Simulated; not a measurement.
# Cd4Si8, PBE: a self-consistent calculation at fixed positions

Program: an electronic-structure code (development build), plane waves with its own PAW datasets. The cell is a slab in vacuum. It was generated, and needn't be a real material.

## Input

Lengths are in Å, energies in eV and positions fractional. Keys for the starting density, mixing and convergence are left out.

```yaml
crystal:
  lattice:
    - [3.913874, 0.0, 0.0]
    - [2.02178, -7.12852, 0.0]
    - [0.0, 0.0, 23.90462941]
  atoms:
    - { symbol: Cd, position: [0.033718, 0.019875, 0.35557966] }
    - { symbol: Cd, position: [0.921775, 0.176803, 0.51730963] }
    - { symbol: Cd, position: [0.692612, 0.540851, 0.39863402] }
    - { symbol: Cd, position: [0.669934, 0.699289, 0.55585666] }
    - { symbol: Si, position: [0.404681, 0.245474, 0.43054235] }
    - { symbol: Si, position: [0.30466, 0.407488, 0.58187826] }
    - { symbol: Si, position: [0.153184, 0.775781, 0.4581545] }
    - { symbol: Si, position: [0.075521, 0.945337, 0.62758279] }
    - { symbol: Si, position: [0.245909, 0.474719, 0.48949619] }
    - { symbol: Si, position: [0.15712, 0.619759, 0.64442034] }
    - { symbol: Si, position: [0.505172, 0.936905, 0.45126286] }
    - { symbol: Si, position: [0.475643, 0.083799, 0.6050279] }
kpoints:
  mp_grid: { grid: [5, 3, 1], shift: [0.5, 0.0, 0.0] }
magnetization:
  spin_polarized: false
scf:
  occupations: { method: fermi_dirac }
  lower_state_search: "off"
hamiltonian:
  pseudopotentials: { kind: paw }
  xc: pbe
efield:
  axis: 3
  dipole_correction: true
basis:
  ecutwfc: 420
```

## Result

- Free energy: -38095.7923 eV per cell, -3174.6494 eV per atom (its zero depends on the PAW datasets)
- Energy extrapolated to zero smearing: -38095.7118 eV per cell
- Valence electrons: 112
- k-points at the start of the run: 8
- Spin: not polarised

Electrons near each atom are the smooth valence density's integral over a sphere (radii in Å: Cd 1.40, Si 1.40). The spheres may overlap, only waves up to 11 Å⁻¹ are summed, and the values aren't ionic charges.

| Atom | Electrons |
|---|---|
| Cd 1 | 18.64 |
| Cd 2 | 18.78 |
| Cd 3 | 18.70 |
| Cd 4 | 18.76 |
| Si 5 | 3.51 |
| Si 6 | 3.67 |
| Si 7 | 3.69 |
| Si 8 | 3.46 |
| Si 9 | 3.76 |
| Si 10 | 3.33 |
| Si 11 | 3.67 |
| Si 12 | 3.54 |

Long-wave Fourier components of the smooth valence density, as its integral over the cell times exp(-iG·r), in electrons:

| h k l | d, Å | Re | Im |
|---|---|---|---|
| 0 0 1 | 23.905 | -93.2 | -12.3 |
| 0 0 2 | 11.952 | 48.8 | 14.0 |
| 0 0 3 | 7.968 | -5.44 | -1.97 |
| 0 1 0 | 7.128 | 3.97 | 3.94 |
| 0 1 1 | 6.831 | -4.42 | -7.54 |
| 0 1 -1 | 6.831 | 3.72 | 2.64 |
| 0 1 2 | 6.122 | -0.57 | 1.64 |
| 0 1 -2 | 6.122 | -12.0 | -4.56 |
| 0 0 4 | 5.976 | -16.0 | -17.0 |
| 0 1 3 | 5.313 | 2.60 | 12.0 |
| 0 1 -3 | 5.313 | 12.0 | 1.00 |
| 0 0 5 | 4.781 | 13.2 | 31.7 |
| 0 1 4 | 4.580 | 4.77 | -24.4 |
| 0 1 -4 | 4.580 | -1.33 | 1.22 |

This state isn't known to be the ground state.
